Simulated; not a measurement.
# P8V2, r2SCAN: a self-consistent calculation at fixed positions

Program: an electronic-structure code (development build), plane waves with its own PAW datasets. The cell is disordered. It was generated, and needn't be a real material.

## Input

Lengths are in Å, energies in eV and positions fractional. Keys for the starting density, mixing and convergence are left out.

```yaml
crystal:
  lattice:
    - [5.146004, 0.324501, -0.404566]
    - [-0.980611, 5.761663, 0.501737]
    - [0.130622, 0.62235, 5.601545]
  atoms:
    - { symbol: P, position: [0.065744, 0.82034, 0.587556] }
    - { symbol: P, position: [0.534836, 0.254981, 0.034133] }
    - { symbol: P, position: [0.396411, 0.545105, 0.595274] }
    - { symbol: P, position: [0.161022, 0.171115, 0.746933] }
    - { symbol: V, position: [0.882453, 0.448363, 0.39018] }
    - { symbol: V, position: [0.640792, 0.014694, 0.694614] }
    - { symbol: P, position: [0.54529, 0.65164, 0.050821] }
    - { symbol: P, position: [0.109607, 0.482942, 0.958238] }
    - { symbol: P, position: [0.000475, 0.847367, 0.057608] }
    - { symbol: P, position: [0.400861, 0.898073, 0.293465] }
kpoints:
  mp_grid: { grid: [4, 3, 3], shift: [0.0, 0.0, 0.5] }
magnetization:
  spin_polarized: false
scf:
  occupations: { method: methfessel_paxton, width: 0.2992 }
  lower_state_search: "off"
hamiltonian:
  pseudopotentials: { kind: paw }
  xc: r2scan
basis:
  ecutwfc: 500
```

## Result

- Free energy: -11901.1849 eV per cell, -1190.1185 eV per atom (its zero depends on the PAW datasets)
- Energy extrapolated to zero smearing: -11901.1798 eV per cell
- Valence electrons: 66
- k-points at the start of the run: 19
- Spin: not polarised

Electrons near each atom are the smooth valence density's integral over a sphere (radii in Å: P 1.39, V 1.40). The spheres may overlap, only waves up to 11 Å⁻¹ are summed, and the values aren't ionic charges.

| Atom | Electrons |
|---|---|
| P 1 | 4.61 |
| P 2 | 4.55 |
| P 3 | 4.56 |
| P 4 | 4.75 |
| V 5 | 11.79 |
| V 6 | 11.85 |
| P 7 | 4.70 |
| P 8 | 4.61 |
| P 9 | 4.59 |
| P 10 | 4.75 |

Long-wave Fourier components of the smooth valence density, as its integral over the cell times exp(-iG·r), in electrons:

| h k l | d, Å | Re | Im |
|---|---|---|---|
| 0 1 0 | 5.728 | -0.51 | 0.70 |
| 0 0 1 | 5.533 | -5.56 | 5.17 |
| 1 0 0 | 5.138 | 0.00 | 6.82 |
| 0 1 1 | 4.410 | 4.01 | 13.8 |
| 1 -1 0 | 4.040 | -12.9 | 1.45 |
| 1 0 -1 | 3.817 | -3.70 | 0.58 |
| 1 0 1 | 3.715 | -3.56 | -11.1 |
| 0 1 -1 | 3.655 | -0.09 | -11.4 |
| 1 1 0 | 3.641 | -6.81 | 1.06 |
| 1 -1 -1 | 3.529 | 18.6 | -3.25 |
| 1 1 1 | 3.189 | -9.73 | 3.31 |
| 1 -1 1 | 3.049 | -0.48 | 2.56 |
| 1 1 -1 | 2.912 | 14.5 | 5.81 |
| 0 2 0 | 2.864 | 13.0 | 4.24 |

This state isn't known to be the ground state.
